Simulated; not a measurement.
# Ce2Se2Sn6, PBE: a self-consistent calculation at fixed positions

Program: an electronic-structure code (development build), plane waves with its own PAW datasets. The cell is a known structure type with other elements put in, at an estimated volume. It was generated, and needn't be a real material.

## Input

Lengths are in Å, energies in eV and positions fractional. Keys for the starting density, mixing and convergence are left out.

```yaml
crystal:
  lattice:
    - [7.77449625, 0.0, 0.0]
    - [0.0, 6.47843182, 0.0]
    - [-1.57809215, 0.0, 5.02984021]
  atoms:
    - { symbol: Ce, position: [0.7016, 0.25, 0.3473] }
    - { symbol: Ce, position: [0.2984, 0.75, 0.6527] }
    - { symbol: Se, position: [0.1566, 0.25, 0.0639] }
    - { symbol: Se, position: [0.8434, 0.75, 0.9361] }
    - { symbol: Sn, position: [0.1081, 0.25, 0.6735] }
    - { symbol: Sn, position: [0.8919, 0.75, 0.3265] }
    - { symbol: Sn, position: [0.3287, 0.4855, 0.1743] }
    - { symbol: Sn, position: [0.6713, 0.9855, 0.8257] }
    - { symbol: Sn, position: [0.6713, 0.5145, 0.8257] }
    - { symbol: Sn, position: [0.3287, 0.0145, 0.1743] }
kpoints:
  mp_grid: { grid: [3, 3, 4], shift: [0.0, 0.5, 0.5] }
magnetization:
  spin_polarized: true
scf:
  occupations: { method: fermi_dirac }
hamiltonian:
  pseudopotentials: { kind: paw }
  xc: pbe
total_charge: 1
basis:
  ecutwfc: 420
```

## Result

- Free energy: -60222.6118 eV per cell, -6022.2612 eV per atom (its zero depends on the PAW datasets)
- Energy extrapolated to zero smearing: -60222.3688 eV per cell
- Valence electrons: 139
- k-points at the start of the run: 12
- Spin: collinear
- Total spin moment of the cell: about 1.7 μB

Electrons near each atom are the smooth valence density's integral over a sphere (radii in Å: Ce 1.40, Se 1.40, Sn 1.40). The spheres may overlap, only waves up to 11 Å⁻¹ are summed, and the values aren't ionic charges. The spin moments are the program's own, from other spheres that don't overlap.

| Atom | Electrons | Spin moment, μB |
|---|---|---|
| Ce 1 | 9.38 | 0.74 |
| Ce 2 | 9.38 | 0.74 |
| Se 3 | 17.01 | 0.01 |
| Se 4 | 17.01 | 0.01 |
| Sn 5 | 12.89 | 0.00 |
| Sn 6 | 12.89 | 0.00 |
| Sn 7 | 12.92 | 0.00 |
| Sn 8 | 12.92 | 0.00 |
| Sn 9 | 12.92 | 0.00 |
| Sn 10 | 12.92 | 0.00 |

Long-wave Fourier components of the smooth valence density, as its integral over the cell times exp(-iG·r), in electrons:

| h k l | d, Å | Re | Im |
|---|---|---|---|
| 1 0 0 | 7.418 | 6.04 | 0.00 |
| 0 0 1 | 5.030 | 25.8 | 0.00 |
| 1 0 -1 | 4.900 | 17.5 | 0.00 |
| 1 1 0 | 4.880 | -24.7 | 0.00 |
| 1 -1 0 | 4.880 | 24.7 | 0.00 |
| 0 1 1 | 3.973 | -6.24 | 0.00 |
| 0 1 -1 | 3.973 | 6.24 | 0.00 |
| 1 1 -1 | 3.908 | -34.9 | 0.00 |
| 1 -1 -1 | 3.908 | 34.9 | 0.00 |
| 2 0 0 | 3.709 | -36.5 | 0.00 |
| 1 0 1 | 3.682 | -18.4 | 0.00 |
| 2 0 -1 | 3.533 | -43.6 | 0.00 |
| 0 2 0 | 3.239 | -16.2 | 0.00 |
| 2 1 0 | 3.219 | -41.1 | 0.00 |

This state isn't known to be the ground state. An open f shell has many self-consistent states, and a run often ends in a higher one.
